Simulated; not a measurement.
# Br2O2Sc2, HSE06: a self-consistent calculation at fixed positions

Program: an electronic-structure code (development build), plane waves with its own PAW datasets. The cell is strained, with displaced atoms. It was generated, and needn't be a real material.

## Input

Lengths are in Å, energies in eV and positions fractional. Keys for the starting density, mixing and convergence are left out.

```yaml
crystal:
  lattice:
    - [3.623331, -0.009898, 0.09697]
    - [-0.011023, 4.105857, -0.018906]
    - [0.237612, -0.041596, 8.475875]
  atoms:
    - { symbol: Br, position: [0.233705, 0.232624, 0.165705] }
    - { symbol: Br, position: [0.762617, 0.751662, 0.827578] }
    - { symbol: O, position: [0.755622, 0.757616, 0.478454] }
    - { symbol: O, position: [0.266332, 0.228607, 0.526402] }
    - { symbol: Sc, position: [0.756169, 0.276224, 0.40251] }
    - { symbol: Sc, position: [0.239461, 0.754238, 0.608503] }
kpoints:
  mp_grid: { grid: [3, 3, 1], shift: [0, 0, 0] }
magnetization:
  spin_polarized: false
scf:
  occupations: { method: fermi_dirac, width: 0.0134 }
hamiltonian:
  pseudopotentials: { kind: paw }
  xc: hse06
basis:
  ecutwfc: 420
```

## Result

The hybrid ran on the mesh above. Its free energy and density were then corrected to a 5×5×2 mesh, by adding the change that a PBE run showed between the two meshes.

- Free energy: -10988.5655 eV per cell, -1831.4276 eV per atom (its zero depends on the PAW datasets)
- Valence electrons: 48
- k-points at the start of the run: 5
- Spin: not polarised

Electrons near each atom are the smooth valence density's integral over a sphere (radii in Å: Br 1.40, O 0.95, Sc 1.40). The spheres may overlap, only waves up to 11 Å⁻¹ are summed, and the values aren't ionic charges.

| Atom | Electrons |
|---|---|
| Br 1 | 6.14 |
| Br 2 | 6.19 |
| O 3 | 5.78 |
| O 4 | 5.79 |
| Sc 5 | 9.76 |
| Sc 6 | 9.79 |

Long-wave Fourier components of the smooth valence density, as the integral over the cell of the density times exp(-iG·r), in electrons:

| h k l | d, Å | Re | Im |
|---|---|---|---|
| 0 0 1 | 8.466 | -21.2 | 0.82 |
| 0 0 2 | 4.233 | 9.60 | -0.86 |
| 0 1 0 | 4.106 | 0.43 | 0.18 |
| 0 1 -1 | 3.708 | 14.2 | -0.53 |
| 0 1 1 | 3.681 | -13.9 | 0.55 |
| 1 0 0 | 3.619 | 1.17 | 0.04 |
| 1 0 1 | 3.396 | 3.50 | -0.51 |
| 1 0 -1 | 3.264 | -3.44 | -0.41 |
| 0 1 -2 | 2.961 | -4.21 | 0.58 |
| 0 1 2 | 2.934 | 4.79 | -2.35 |
| 1 0 2 | 2.828 | -18.7 | 0.68 |
| 0 0 3 | 2.822 | -8.76 | -0.41 |
| 1 -1 0 | 2.722 | 1.76 | -2.40 |
| 1 1 0 | 2.708 | -1.82 | -0.98 |

This state isn't known to be the ground state.
